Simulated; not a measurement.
# Se2Cu2Na2, r2SCAN0: a self-consistent calculation at fixed positions

Program: an electronic-structure code (development build), plane waves with its own PAW datasets. The cell is a crystal's, with a point defect. It was generated, and needn't be a real material.

## Input

Lengths are in Å, energies in eV and positions fractional. Keys for the starting density, mixing and convergence are left out.

```yaml
crystal:
  lattice:
    - [3.935003, 0.032126, -0.000686]
    - [0.032126, 4.175805, 0.012151]
    - [-0.001142, 0.020212, 6.885261]
  atoms:
    - { symbol: Se, position: [0.264032, 0.292535, 0.716736] }
    - { symbol: Cu, position: [0.703825, 0.751406, 0.270464], spin: 1.0 }
    - { symbol: Na, position: [0.230677, 0.261361, 0.148928] }
    - { symbol: Na, position: [0.727556, 0.710231, 0.851367] }
    - { symbol: Cu, position: [0.762603, 0.237439, 0.478016], spin: 1.0 }
    - { symbol: Se, position: [0.277155, 0.740786, 0.503971] }
kpoints:
  mp_grid: { grid: [3, 3, 2], shift: [0, 0, 0] }
magnetization:
  spin_polarized: true
scf:
  occupations: { method: fermi_dirac }
hamiltonian:
  pseudopotentials: { kind: paw }
  xc: r2scan0
basis:
  ecutwfc: 500
```

## Result

The hybrid ran on the mesh above. Its free energy and density were then corrected to a 5×4×3 mesh, by adding the change that an r2SCAN run showed between the two meshes.

- Free energy: -27189.3925 eV per cell, -4531.5654 eV per atom (its zero depends on the PAW datasets)
- Valence electrons: 88
- k-points at the start of the run: 10
- Spin: collinear, with every site's spin moment under 0.01 μB

Electrons near each atom are the smooth valence density's integral over a sphere (radii in Å: Se 1.40, Cu 1.40, Na 1.40). The spheres may overlap, only waves up to 11 Å⁻¹ are summed, and the values aren't ionic charges.

| Atom | Electrons |
|---|---|
| Se 1 | 15.23 |
| Cu 2 | 18.54 |
| Na 3 | 8.34 |
| Na 4 | 8.32 |
| Cu 5 | 18.45 |
| Se 6 | 15.13 |

Long-wave Fourier components of the smooth valence density, as the integral over the cell of the density times exp(-iG·r), in electrons:

| h k l | d, Å | Re | Im |
|---|---|---|---|
| 0 0 1 | 6.885 | -27.9 | -5.62 |
| 0 1 0 | 4.175 | -5.09 | 0.16 |
| 1 0 0 | 3.935 | -6.76 | 6.74 |
| 0 1 1 | 3.579 | 12.0 | -0.76 |
| 0 1 -1 | 3.561 | -14.5 | 8.25 |
| 0 0 2 | 3.443 | -3.43 | 2.76 |
| 1 0 -1 | 3.417 | -16.0 | -4.86 |
| 1 0 1 | 3.416 | 18.9 | -1.49 |
| 1 1 0 | 2.886 | -11.4 | -4.23 |
| 1 -1 0 | 2.841 | 12.4 | 11.3 |
| 1 1 1 | 2.666 | -32.7 | 1.99 |
| 0 1 2 | 2.664 | -11.6 | -7.46 |
| 1 1 -1 | 2.659 | -21.7 | -3.33 |
| 0 1 -2 | 2.649 | 18.3 | -7.76 |

This state isn't known to be the ground state.
